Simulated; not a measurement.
# RbO3Cl, a composed functional: a self-consistent calculation at fixed positions

Program: an electronic-structure code (development build), plane waves with its own PAW datasets. The cell matches entry 1524107 of the Crystallography Open Database, at 0.985 times its volume per atom.

## Input

Lengths are in Å, energies in eV and positions fractional. Keys for the starting density, mixing and convergence are left out.

```yaml
crystal:
  lattice:
    - [3.030256, 1.74952, 2.710249]
    - [-3.030256, 1.74952, 2.710249]
    - [0.0, -3.499041, 2.710249]
  atoms:
    - { symbol: Rb, position: [0.0, 0.0, 0.0] }
    - { symbol: O, position: [0.5277, 0.1389, 0.5277] }
    - { symbol: O, position: [0.5277, 0.5277, 0.1389] }
    - { symbol: O, position: [0.1389, 0.5277, 0.5277] }
    - { symbol: Cl, position: [0.4668, 0.4668, 0.4668] }
kpoints:
  mp_grid: { grid: [4, 4, 4], shift: [0.0, 0.0, 0.0] }
magnetization:
  spin_polarized: false
scf:
  occupations: { method: gaussian, width: 0.2648 }
  lower_state_search: "off"
hamiltonian:
  pseudopotentials: { kind: paw }
  xc: { exchange: r2scan, correlation: pbesol }
basis:
  ecutwfc: 500
```

## Result

- Free energy: -6076.7871 eV per cell, -1215.3574 eV per atom (its zero depends on the PAW datasets)
- Energy extrapolated to zero smearing: -6076.7871 eV per cell
- Valence electrons: 34
- k-points at the start of the run: 13
- Spin: not polarised

Electrons near each atom are the smooth valence density's integral over a sphere (radii in Å: Rb 1.40, O 0.95, Cl 1.28). The spheres may overlap, only waves up to 11 Å⁻¹ are summed, and the values aren't ionic charges.

| Atom | Electrons |
|---|---|
| Rb 1 | 7.46 |
| O 2 | 5.96 |
| O 3 | 5.96 |
| O 4 | 5.96 |
| Cl 5 | 9.28 |

Long-wave Fourier components of the smooth valence density, as its integral over the cell times exp(-iG·r), in electrons:

| h k l | d, Å | Re | Im |
|---|---|---|---|
| 0 0 1 | 4.410 | -5.58 | -3.12 |
| 0 1 0 | 4.410 | -5.58 | -3.12 |
| 1 0 0 | 4.410 | -5.58 | -3.12 |
| 0 1 1 | 3.214 | 7.40 | 7.74 |
| 1 0 1 | 3.214 | 7.40 | 7.74 |
| 1 1 0 | 3.214 | 7.40 | 7.74 |
| 0 1 -1 | 3.030 | 4.95 | 0.00 |
| 1 0 -1 | 3.030 | 4.95 | 0.00 |
| 1 -1 0 | 3.030 | 4.95 | 0.00 |
| 1 1 1 | 2.710 | 5.71 | -13.1 |
| 1 1 -1 | 2.497 | 9.24 | -4.43 |
| 1 -1 1 | 2.497 | 9.24 | -4.43 |
| 1 -1 -1 | 2.497 | 9.24 | 4.43 |
| 0 0 2 | 2.205 | 9.85 | -5.23 |

This state isn't known to be the ground state.
